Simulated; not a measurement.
# Y2Pt4Cu2, PBEsol with spin-orbit coupling: a self-consistent calculation at fixed positions

Program: an electronic-structure code (development build), plane waves with its own PAW datasets. The cell is a known structure type with other elements put in, then strained and with its atoms displaced. It was generated, and needn't be a real material.

## Input

Lengths are in Å, energies in eV and positions fractional. Keys for the starting density, mixing and convergence are left out.

```yaml
crystal:
  lattice:
    - [3.791151, 0.003871, -0.028532]
    - [0.003871, 3.733988, -0.008017]
    - [-0.072512, -0.020375, 9.609445]
  atoms:
    - { symbol: "Y", position: [0.249529, 0.213449, 0.233365] }
    - { symbol: "Y", position: [0.719799, 0.742832, 0.75561] }
    - { symbol: Pt, position: [0.793135, 0.232123, 0.999622] }
    - { symbol: Pt, position: [0.22161, 0.735867, 0.996693] }
    - { symbol: Pt, position: [0.757976, 0.724811, 0.334021] }
    - { symbol: Pt, position: [0.2442, 0.236531, 0.641561] }
    - { symbol: Cu, position: [0.750094, 0.254338, 0.505628], spin: 1, spin_axis: [-0.00755, -0.00212, 0.99997] }
    - { symbol: Cu, position: [0.244224, 0.760568, 0.497449], spin: 1, spin_axis: [-0.00755, -0.00212, 0.99997] }
kpoints:
  mp_grid: { grid: [5, 5, 2], shift: [0.5, 0.0, 0.5] }
magnetization:
  noncollinear: true
  spin_orbit: true
scf:
  occupations: { method: cold, width: 0.0772 }
hamiltonian:
  pseudopotentials: { kind: paw_fr }
  xc: pbesol
basis:
  ecutwfc: 420
```

## Result

- Free energy: -70443.9555 eV per cell, -8805.4944 eV per atom (its zero depends on the PAW datasets)
- Energy extrapolated to zero smearing: -70443.9544 eV per cell
- Valence electrons: 132
- k-points at the start of the run: 50
- Spin: spinor wavefunctions, with every site's spin moment under 0.01 μB

Electrons near each atom are the smooth valence density's integral over a sphere (radii in Å: Y 1.40, Pt 1.40, Cu 1.40). The spheres may overlap, only waves up to 11 Å⁻¹ are summed, and the values aren't ionic charges.

| Atom | Electrons |
|---|---|
| Y 1 | 9.11 |
| Y 2 | 9.05 |
| Pt 3 | 17.15 |
| Pt 4 | 17.15 |
| Pt 5 | 17.23 |
| Pt 6 | 17.43 |
| Cu 7 | 19.32 |
| Cu 8 | 19.31 |

Long-wave Fourier components of the smooth valence density, as its integral over the cell times exp(-iG·r), in electrons:

| h k l | d, Å | Re | Im |
|---|---|---|---|
| 0 0 1 | 9.609 | -20.6 | -0.69 |
| 0 0 2 | 4.804 | 37.2 | -2.66 |
| 1 0 0 | 3.791 | 6.26 | -0.40 |
| 0 1 0 | 3.734 | 1.20 | 0.04 |
| 1 0 -1 | 3.545 | -3.17 | 2.22 |
| 1 0 1 | 3.508 | 11.8 | -0.48 |
| 0 1 -1 | 3.485 | -8.38 | 0.46 |
| 0 1 1 | 3.475 | 8.66 | 2.00 |
| 0 0 3 | 3.203 | 12.4 | 6.54 |
| 1 0 -2 | 2.998 | 25.5 | -3.47 |
| 1 0 2 | 2.954 | -13.4 | -3.13 |
| 0 1 -2 | 2.954 | 23.4 | -0.60 |
| 0 1 2 | 2.942 | -22.3 | -5.75 |
| 1 1 0 | 2.663 | 18.2 | -4.09 |

This state isn't known to be the ground state.
